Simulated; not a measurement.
# YH2, PBE: a self-consistent calculation at fixed positions

Program: an electronic-structure code (development build), plane waves with its own PAW datasets. The cell is a known structure type with other elements put in, at an estimated volume. It was generated, and needn't be a real material.

## Input

Lengths are in Å, energies in eV and positions fractional. Keys for the starting density, mixing and convergence are left out.

```yaml
crystal:
  lattice:
    - [0.0, 2.715639, 2.715639]
    - [2.715639, 0.0, 2.715639]
    - [2.715639, 2.715639, 0.0]
  atoms:
    - { symbol: "Y", position: [0.0, 0.0, 0.0] }
    - { symbol: H, position: [0.25, 0.25, 0.25] }
    - { symbol: H, position: [0.75, 0.75, 0.75] }
kpoints:
  mp_grid: { grid: [6, 6, 6], shift: [0.0, 0.0, 0.0] }
magnetization:
  spin_polarized: false
scf:
  occupations: { method: fermi_dirac }
  lower_state_search: "off"
hamiltonian:
  pseudopotentials: { kind: paw }
  xc: pbe
basis:
  ecutwfc: 420
```

## Result

- Free energy: -3882.4280 eV per cell, -1294.1427 eV per atom (its zero depends on the PAW datasets)
- Energy extrapolated to zero smearing: -3882.4165 eV per cell
- Valence electrons: 13
- k-points at the start of the run: 16
- Spin: not polarised

Electrons near each atom are the smooth valence density's integral over a sphere (radii in Å: Y 1.40, H 0.66). The spheres may overlap, only waves up to 11 Å⁻¹ are summed, and the values aren't ionic charges.

| Atom | Electrons |
|---|---|
| Y 1 | 8.77 |
| H 2 | 0.66 |
| H 3 | 0.66 |

Long-wave Fourier components of the smooth valence density, as its integral over the cell times exp(-iG·r), in electrons:

| h k l | d, Å | Re | Im |
|---|---|---|---|
| 0 0 1 | 3.136 | 5.43 | 0.00 |
| 0 1 0 | 3.136 | 5.43 | 0.00 |
| 1 0 0 | 3.136 | 5.43 | 0.00 |
| 1 1 1 | 3.136 | 5.43 | 0.00 |
| 0 1 1 | 2.716 | 3.29 | 0.00 |
| 1 0 1 | 2.716 | 3.29 | 0.00 |
| 1 1 0 | 2.716 | 3.29 | 0.00 |
| 1 2 1 | 1.920 | 3.52 | 0.00 |
| 2 1 1 | 1.920 | 3.52 | 0.00 |
| 0 1 -1 | 1.920 | 3.52 | 0.00 |
| 1 0 -1 | 1.920 | 3.52 | 0.00 |
| 1 1 2 | 1.920 | 3.52 | 0.00 |
| 1 -1 0 | 1.920 | 3.52 | 0.00 |
| 0 1 2 | 1.638 | 1.72 | 0.00 |

This state isn't known to be the ground state.
